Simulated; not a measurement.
# Mn2H2, r2SCAN: a self-consistent calculation at fixed positions

Program: an electronic-structure code (development build), plane waves with its own PAW datasets. The cell is disordered. It was generated, and needn't be a real material.

## Input

Lengths are in Å, energies in eV and positions fractional. Keys for the starting density, mixing and convergence are left out.

```yaml
crystal:
  lattice:
    - [3.565118, -0.641252, -0.424609]
    - [0.051775, 2.461718, 0.192014]
    - [0.650445, 0.642436, 4.109948]
  atoms:
    - { symbol: Mn, position: [0.94902, 0.270102, 0.586438] }
    - { symbol: Mn, position: [0.371468, 0.957507, 0.113859] }
    - { symbol: H, position: [0.762549, 0.668613, 0.947145] }
    - { symbol: H, position: [0.455775, 0.317542, 0.463644] }
kpoints:
  mp_grid: { grid: [5, 7, 5], shift: [0.5, 0.0, 0.0] }
magnetization:
  spin_polarized: false
scf:
  occupations: { method: fermi_dirac }
  lower_state_search: "off"
hamiltonian:
  pseudopotentials: { kind: paw }
  xc: r2scan
basis:
  ecutwfc: 500
```

## Result

- Free energy: -7835.9823 eV per cell, -1958.9956 eV per atom (its zero depends on the PAW datasets)
- Energy extrapolated to zero smearing: -7835.8820 eV per cell
- Valence electrons: 32
- k-points at the start of the run: 88
- Spin: not polarised

Electrons near each atom are the smooth valence density's integral over a sphere (radii in Å: Mn 1.40, H 0.66). The spheres may overlap, only waves up to 11 Å⁻¹ are summed, and the values aren't ionic charges.

| Atom | Electrons |
|---|---|
| Mn 1 | 14.50 |
| Mn 2 | 14.50 |
| H 3 | 0.63 |
| H 4 | 0.66 |

Long-wave Fourier components of the smooth valence density, as the integral over the cell of the density times exp(-iG·r), in electrons:

| h k l | d, Å | Re | Im |
|---|---|---|---|
| 0 0 1 | 4.091 | -1.26 | -1.61 |
| 1 0 0 | 3.593 | 2.33 | -4.17 |
| 1 0 1 | 2.770 | -19.1 | 2.17 |
| 1 0 -1 | 2.635 | -5.81 | -16.1 |
| 0 1 0 | 2.368 | 6.84 | -6.33 |
| 0 1 1 | 2.298 | 12.6 | 3.80 |
| 1 -1 0 | 2.153 | -9.59 | 2.52 |
| 1 -1 -1 | 2.069 | 4.14 | -11.5 |
| 0 0 2 | 2.046 | 5.33 | -13.9 |
| 0 1 -1 | 1.867 | 1.21 | 12.7 |
| 1 1 0 | 1.838 | -2.19 | -12.4 |
| 1 1 1 | 1.825 | -4.21 | 3.36 |
| 1 0 2 | 1.817 | -1.04 | -0.63 |
| 2 0 0 | 1.797 | 5.02 | 10.9 |

This state isn't known to be the ground state. Spin polarisation was switched off, and a magnetic state may lie much lower.
